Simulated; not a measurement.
# Ni2LaO3, r2SCAN +U: a self-consistent calculation at fixed positions

Program: an electronic-structure code (development build), plane waves with its own PAW datasets. The cell is a known structure type with other elements put in, at an estimated volume. It was generated, and needn't be a real material.

## Input

Lengths are in Å, energies in eV and positions fractional. Keys for the starting density, mixing and convergence are left out.

```yaml
crystal:
  lattice:
    - [2.79301759, 4.83764762, 0.0]
    - [-2.79301759, 4.83764762, 0.0]
    - [0.0, 0.0, 3.7562177]
  atoms:
    - { symbol: Ni, position: [0.3333, 0.3334, 0.5], spin: 2.0 }
    - { symbol: Ni, position: [0.6666, 0.6667, 0.5], spin: -2.0 }
    - { symbol: La, position: [0.0, 0.0, 0.0] }
    - { symbol: O, position: [0.5, 0.5, 0.0] }
    - { symbol: O, position: [0.5, 0.0, 0.0] }
    - { symbol: O, position: [0.0, 0.5, 0.0] }
kpoints:
  mp_grid: { grid: [4, 4, 5], shift: [0.0, 0.0, 0.5] }
magnetization:
  spin_polarized: true
scf:
  occupations: { method: fermi_dirac }
hamiltonian:
  pseudopotentials: { kind: paw }
  xc: r2scan
  hubbard:
    projectors: all-electron-ortho-atomic
    sites: [{ species: Ni, l: d, u_eff: 5.56 }]
basis:
  ecutwfc: 500
```

## Result

- Free energy: -19655.4533 eV per cell, -3275.9089 eV per atom (its zero depends on the PAW datasets)
- Energy extrapolated to zero smearing: -19655.4277 eV per cell
- Valence electrons: 65
- k-points at the start of the run: 42 (the crystal's symmetry wasn't imposed)
- Spin: collinear
- Total spin moment of the cell: about 0.0 μB

Electrons near each atom are the smooth valence density's integral over a sphere (radii in Å: Ni 1.38, La 1.40, O 0.95). The spheres may overlap, only waves up to 11 Å⁻¹ are summed, and the values aren't ionic charges. The spin moments are the program's own, from other spheres that don't overlap.

| Atom | Electrons | Spin moment, μB |
|---|---|---|
| Ni 1 | 16.59 | 1.83 |
| Ni 2 | 16.59 | -1.83 |
| La 3 | 8.09 | 0.00 |
| O 4 | 5.49 | 0.00 |
| O 5 | 5.49 | 0.00 |
| O 6 | 5.49 | 0.00 |

Long-wave Fourier components of the smooth valence density, as its integral over the cell times exp(-iG·r), in electrons:

| h k l | d, Å | Re | Im |
|---|---|---|---|
| 0 1 0 | 4.838 | -14.3 | 0.00 |
| 1 0 0 | 4.838 | -14.3 | 0.00 |
| 1 1 0 | 4.838 | -14.3 | 0.00 |
| 0 0 1 | 3.756 | -8.22 | 0.00 |
| 0 1 1 | 2.967 | 12.7 | 0.00 |
| 0 1 -1 | 2.967 | 12.7 | 0.00 |
| 1 0 1 | 2.967 | 12.7 | 0.00 |
| 1 0 -1 | 2.967 | 12.7 | 0.00 |
| 1 1 1 | 2.967 | 12.7 | 0.00 |
| 1 1 -1 | 2.967 | 12.7 | 0.00 |
| 1 -1 0 | 2.793 | 25.1 | 0.02 |
| 1 2 0 | 2.793 | 25.1 | -0.01 |
| 2 1 0 | 2.793 | 25.1 | 0.01 |
| 0 2 0 | 2.419 | 1.94 | 0.01 |

This state isn't known to be the ground state.
